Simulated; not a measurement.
# Eu3S3, a composed functional: a self-consistent calculation at fixed positions

Program: an electronic-structure code (development build), plane waves with its own PAW datasets. The cell is strained, with displaced atoms. It was generated, and needn't be a real material.

## Input

Lengths are in Å, energies in eV and positions fractional. Keys for the starting density, mixing and convergence are left out.

```yaml
crystal:
  lattice:
    - [-2.842928, 2.868423, 0.016616]
    - [2.715394, -0.041912, 14.587451]
    - [2.810587, 2.836203, -0.026687]
  atoms:
    - { symbol: Eu, position: [0.10255, 0.984611, 0.017727] }
    - { symbol: Eu, position: [0.544475, 0.230528, 0.37723] }
    - { symbol: Eu, position: [0.342523, 0.76096, 0.597365] }
    - { symbol: S, position: [0.592836, 0.998523, 0.491979] }
    - { symbol: S, position: [0.131161, 0.182468, 0.916178] }
    - { symbol: S, position: [0.953857, 0.822696, 0.10895] }
kpoints:
  mp_grid: { grid: [5, 2, 5], shift: [0.0, 0.5, 0.5] }
magnetization:
  spin_polarized: false
scf:
  occupations: { method: fermi_dirac }
  lower_state_search: "off"
hamiltonian:
  pseudopotentials: { kind: paw }
  xc: { exchange: slater, correlation: pbe }
basis:
  ecutwfc: 420
```

## Result

- Free energy: -28027.6897 eV per cell, -4671.2816 eV per atom (its zero depends on the PAW datasets)
- Energy extrapolated to zero smearing: -28026.3854 eV per cell
- Valence electrons: 69
- k-points at the start of the run: 25
- Spin: not polarised

Electrons near each atom are the smooth valence density's integral over a sphere (radii in Å: Eu 1.40, S 1.32). The spheres may overlap, only waves up to 11 Å⁻¹ are summed, and the values aren't ionic charges.

| Atom | Electrons |
|---|---|
| Eu 1 | 14.89 |
| Eu 2 | 14.77 |
| Eu 3 | 14.73 |
| S 4 | 5.23 |
| S 5 | 5.30 |
| S 6 | 5.41 |

Long-wave Fourier components of the smooth valence density, as its integral over the cell times exp(-iG·r), in electrons:

| h k l | d, Å | Re | Im |
|---|---|---|---|
| 0 1 0 | 14.608 | 30.4 | 1.65 |
| 0 2 0 | 7.304 | -16.0 | 1.63 |
| 0 3 0 | 4.869 | 0.69 | 3.77 |
| 1 0 0 | 4.005 | -5.26 | -13.5 |
| 1 -1 0 | 3.996 | -3.08 | -12.7 |
| 0 0 1 | 3.963 | -3.83 | -3.47 |
| 0 1 1 | 3.949 | -1.95 | -2.84 |
| 1 1 0 | 3.741 | 16.6 | 0.59 |
| 1 -2 0 | 3.719 | 18.3 | -1.64 |
| 0 1 -1 | 3.712 | 18.9 | 1.75 |
| 0 2 1 | 3.677 | 21.1 | 2.63 |
| 0 4 0 | 3.652 | 33.5 | 6.73 |
| 1 2 0 | 3.335 | 18.8 | 6.55 |
| 0 2 -1 | 3.317 | 19.5 | 2.49 |

This state isn't known to be the ground state.
